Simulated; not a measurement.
# In2O2Ca2, PBE: a self-consistent calculation at fixed positions

Program: an electronic-structure code (development build), plane waves with its own PAW datasets. The cell is a known structure type with other elements put in, at an estimated volume. It was generated, and needn't be a real material.

## Input

Lengths are in Å, energies in eV and positions fractional. Keys for the starting density, mixing and convergence are left out.

```yaml
crystal:
  lattice:
    - [4.285529, 0.0, 0.0]
    - [0.0, 4.285529, 0.0]
    - [0.0, 0.0, 7.32078]
  atoms:
    - { symbol: In, position: [0.25, 0.25, 0.7118] }
    - { symbol: In, position: [0.75, 0.75, 0.2882] }
    - { symbol: O, position: [0.75, 0.25, 0.5] }
    - { symbol: O, position: [0.25, 0.75, 0.5] }
    - { symbol: Ca, position: [0.25, 0.25, 0.1636] }
    - { symbol: Ca, position: [0.75, 0.75, 0.8364] }
kpoints:
  mp_grid: { grid: [4, 4, 3], shift: [0.0, 0.0, 0.0] }
magnetization:
  spin_polarized: false
scf:
  occupations: { method: methfessel_paxton, width: 0.0156 }
  lower_state_search: "off"
hamiltonian:
  pseudopotentials: { kind: paw }
  xc: pbe
basis:
  ecutwfc: 420
```

## Result

- Free energy: -15963.1751 eV per cell, -2660.5292 eV per atom (its zero depends on the PAW datasets)
- Energy extrapolated to zero smearing: -15963.1749 eV per cell
- Valence electrons: 58
- k-points at the start of the run: 12
- Spin: not polarised

Electrons near each atom are the smooth valence density's integral over a sphere (radii in Å: In 1.40, O 0.95, Ca 1.40). The spheres may overlap, only waves up to 11 Å⁻¹ are summed, and the values aren't ionic charges.

| Atom | Electrons |
|---|---|
| In 1 | 11.31 |
| In 2 | 11.31 |
| O 3 | 5.40 |
| O 4 | 5.40 |
| Ca 5 | 8.39 |
| Ca 6 | 8.39 |

Long-wave Fourier components of the smooth valence density, as its integral over the cell times exp(-iG·r), in electrons:

| h k l | d, Å | Re | Im |
|---|---|---|---|
| 0 0 1 | 7.321 | -8.06 | 0.00 |
| 0 1 1 | 3.698 | 6.10 | 0.00 |
| 0 1 -1 | 3.698 | -6.10 | 0.00 |
| 1 0 1 | 3.698 | 6.10 | 0.00 |
| 1 0 -1 | 3.698 | -6.10 | 0.00 |
| 0 0 2 | 3.660 | -11.4 | 0.00 |
| 1 1 0 | 3.030 | -17.3 | 0.00 |
| 1 -1 0 | 3.030 | 17.3 | 0.00 |
| 1 1 1 | 2.800 | -10.7 | 0.00 |
| 1 1 -1 | 2.800 | -10.7 | 0.00 |
| 1 -1 1 | 2.800 | 10.7 | 0.00 |
| 1 -1 -1 | 2.800 | 10.7 | 0.00 |
| 0 1 2 | 2.783 | -15.5 | 0.00 |
| 0 1 -2 | 2.783 | 15.5 | 0.00 |

This state isn't known to be the ground state.
